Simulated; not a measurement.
# Nd2SiRu2, LDA: a self-consistent calculation at fixed positions

Program: an electronic-structure code (development build), plane waves with its own PAW datasets. The cell is a crystal's, with a point defect. It was generated, and needn't be a real material.

## Input

Lengths are in Å, energies in eV and positions fractional. Keys for the starting density, mixing and convergence are left out.

```yaml
crystal:
  lattice:
    - [4.280909, 0.036301, 0.036973]
    - [0.036301, 4.258804, -0.023353]
    - [0.059965, -0.037875, 6.891226]
  atoms:
    - { symbol: Nd, position: [0.171147, 0.304483, 0.669745], spin: 3.0 }
    - { symbol: Nd, position: [0.731992, 0.694665, 0.312964], spin: 3.0 }
    - { symbol: Si, position: [0.787853, 0.731399, 0.821564] }
    - { symbol: Ru, position: [0.770606, 0.211437, 0.987037], spin: 2.0 }
    - { symbol: Ru, position: [0.285102, 0.649274, 0.994856], spin: 2.0 }
kpoints:
  mp_grid: { grid: [4, 4, 3], shift: [0.0, 0.5, 0.0] }
magnetization:
  spin_polarized: true
  magnetic_field: -3.03
scf:
  occupations: { method: fermi_dirac, width: 0.1244 }
hamiltonian:
  pseudopotentials: { kind: paw }
  xc: lda
basis:
  ecutwfc: 420
```

## Result

- Free energy: -26412.5813 eV per cell, -5282.5163 eV per atom (its zero depends on the PAW datasets)
- Energy extrapolated to zero smearing: -26412.0167 eV per cell
- Valence electrons: 64
- k-points at the start of the run: 24
- Spin: collinear
- Total spin moment of the cell: about -6.8 μB

Electrons near each atom are the smooth valence density's integral over a sphere (radii in Å: Nd 1.40, Si 1.40, Ru 1.40). The spheres may overlap, only waves up to 11 Å⁻¹ are summed, and the values aren't ionic charges. The spin moments are the program's own, from other spheres that don't overlap.

| Atom | Electrons | Spin moment, μB |
|---|---|---|
| Nd 1 | 11.74 | -3.17 |
| Nd 2 | 11.57 | -3.41 |
| Si 3 | 3.79 | 0.00 |
| Ru 4 | 15.18 | 0.26 |
| Ru 5 | 15.13 | 0.29 |

Long-wave Fourier components of the smooth valence density, as its integral over the cell times exp(-iG·r), in electrons:

| h k l | d, Å | Re | Im |
|---|---|---|---|
| 0 0 1 | 6.890 | 20.1 | 4.01 |
| 1 0 0 | 4.280 | 2.87 | 3.32 |
| 0 1 0 | 4.258 | -10.9 | 0.04 |
| 1 0 1 | 3.664 | 9.29 | 5.86 |
| 0 1 -1 | 3.640 | -14.4 | -0.35 |
| 1 0 -1 | 3.607 | -13.9 | -3.53 |
| 0 1 1 | 3.604 | 11.1 | -0.49 |
| 0 0 2 | 3.445 | 10.8 | 2.55 |
| 1 1 0 | 3.045 | 4.82 | 1.14 |
| 1 -1 0 | 2.993 | -3.41 | 13.7 |
| 1 1 1 | 2.790 | 19.7 | 6.17 |
| 1 1 -1 | 2.780 | 23.6 | 6.01 |
| 1 -1 1 | 2.766 | -23.3 | 6.12 |
| 1 -1 -1 | 2.725 | -12.4 | 10.3 |

This state isn't known to be the ground state. An open f shell has many self-consistent states, and a run often ends in a higher one.
